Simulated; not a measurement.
# K2Cu4Se8Ta2, PBE: a self-consistent calculation at fixed positions

Program: an electronic-structure code (development build), plane waves with its own PAW datasets. The cell is strained, with displaced atoms. It was generated, and needn't be a real material.

## Input

Lengths are in Å, energies in eV and positions fractional. Keys for the starting density, mixing and convergence are left out.

```yaml
crystal:
  lattice:
    - [-7.599129, 0.102686, -0.192542]
    - [0.142233, 0.072904, 5.639686]
    - [-0.055057, 9.356418, 2.941108]
  atoms:
    - { symbol: K, position: [0.749402, 0.460835, 0.646739] }
    - { symbol: K, position: [0.258627, 0.037268, 0.36999] }
    - { symbol: Cu, position: [0.016426, 0.546246, 0.003301] }
    - { symbol: Cu, position: [0.514191, 0.553771, 0.997526] }
    - { symbol: Se, position: [0.732454, 0.008392, 0.434343] }
    - { symbol: Se, position: [0.269019, 0.475035, 0.562579] }
    - { symbol: Ta, position: [0.741991, 0.392089, 0.230218] }
    - { symbol: Ta, position: [0.241198, 0.599718, 0.765188] }
    - { symbol: Se, position: [0.983348, 0.863272, 0.781524] }
    - { symbol: Se, position: [0.022361, 0.642121, 0.214938] }
    - { symbol: Se, position: [0.516346, 0.874959, 0.771479] }
    - { symbol: Se, position: [0.482694, 0.624581, 0.227617] }
    - { symbol: Cu, position: [0.76766, 0.892548, 0.218051] }
    - { symbol: Cu, position: [0.24464, 0.09678, 0.782639] }
    - { symbol: Se, position: [0.784348, 0.243938, 0.01117] }
    - { symbol: Se, position: [0.241547, 0.247953, 0.987606] }
kpoints:
  mp_grid: { grid: [3, 4, 2], shift: [0.5, 0.5, 0.5] }
magnetization:
  spin_polarized: false
scf:
  occupations: { method: cold, width: 0.2126 }
  lower_state_search: "off"
hamiltonian:
  pseudopotentials: { kind: paw }
  xc: pbe
basis:
  ecutwfc: 420
```

## Result

- Free energy: -93204.0670 eV per cell, -5825.2542 eV per atom (its zero depends on the PAW datasets)
- Energy extrapolated to zero smearing: -93204.0670 eV per cell
- Valence electrons: 248
- k-points at the start of the run: 12
- Spin: not polarised

Electrons near each atom are the smooth valence density's integral over a sphere (radii in Å: K 1.40, Cu 1.40, Se 1.40, Ta 1.40). The spheres may overlap, only waves up to 11 Å⁻¹ are summed, and the values aren't ionic charges.

| Atom | Electrons |
|---|---|
| K 1 | 7.81 |
| K 2 | 7.82 |
| Cu 3 | 18.85 |
| Cu 4 | 18.52 |
| Se 5 | 15.11 |
| Se 6 | 15.20 |
| Ta 7 | 11.27 |
| Ta 8 | 11.34 |
| Se 9 | 15.14 |
| Se 10 | 15.16 |
| Se 11 | 15.09 |
| Se 12 | 15.14 |
| Cu 13 | 18.71 |
| Cu 14 | 18.73 |
| Se 15 | 15.13 |
| Se 16 | 15.15 |

Long-wave Fourier components of the smooth valence density, as its integral over the cell times exp(-iG·r), in electrons:

| h k l | d, Å | Re | Im |
|---|---|---|---|
| 0 0 1 | 9.315 | 49.1 | 0.42 |
| 1 0 0 | 7.590 | 2.66 | -1.24 |
| 1 0 1 | 5.966 | 60.5 | -0.49 |
| 1 0 -1 | 5.805 | -41.1 | 0.85 |
| 0 1 1 | 5.432 | -20.2 | 10.9 |
| 0 1 0 | 5.352 | -20.0 | 18.3 |
| 0 0 2 | 4.657 | -23.0 | -0.46 |
| 1 -1 -1 | 4.506 | -8.99 | -15.2 |
| 1 -1 0 | 4.495 | 11.7 | 18.5 |
| 1 1 1 | 4.334 | 13.1 | -23.8 |
| 1 1 0 | 4.262 | -8.01 | 16.6 |
| 0 1 2 | 4.229 | -35.0 | -9.92 |
| 0 1 -1 | 4.117 | -36.8 | -19.7 |
| 1 0 2 | 4.020 | 12.4 | -3.85 |

This state isn't known to be the ground state.
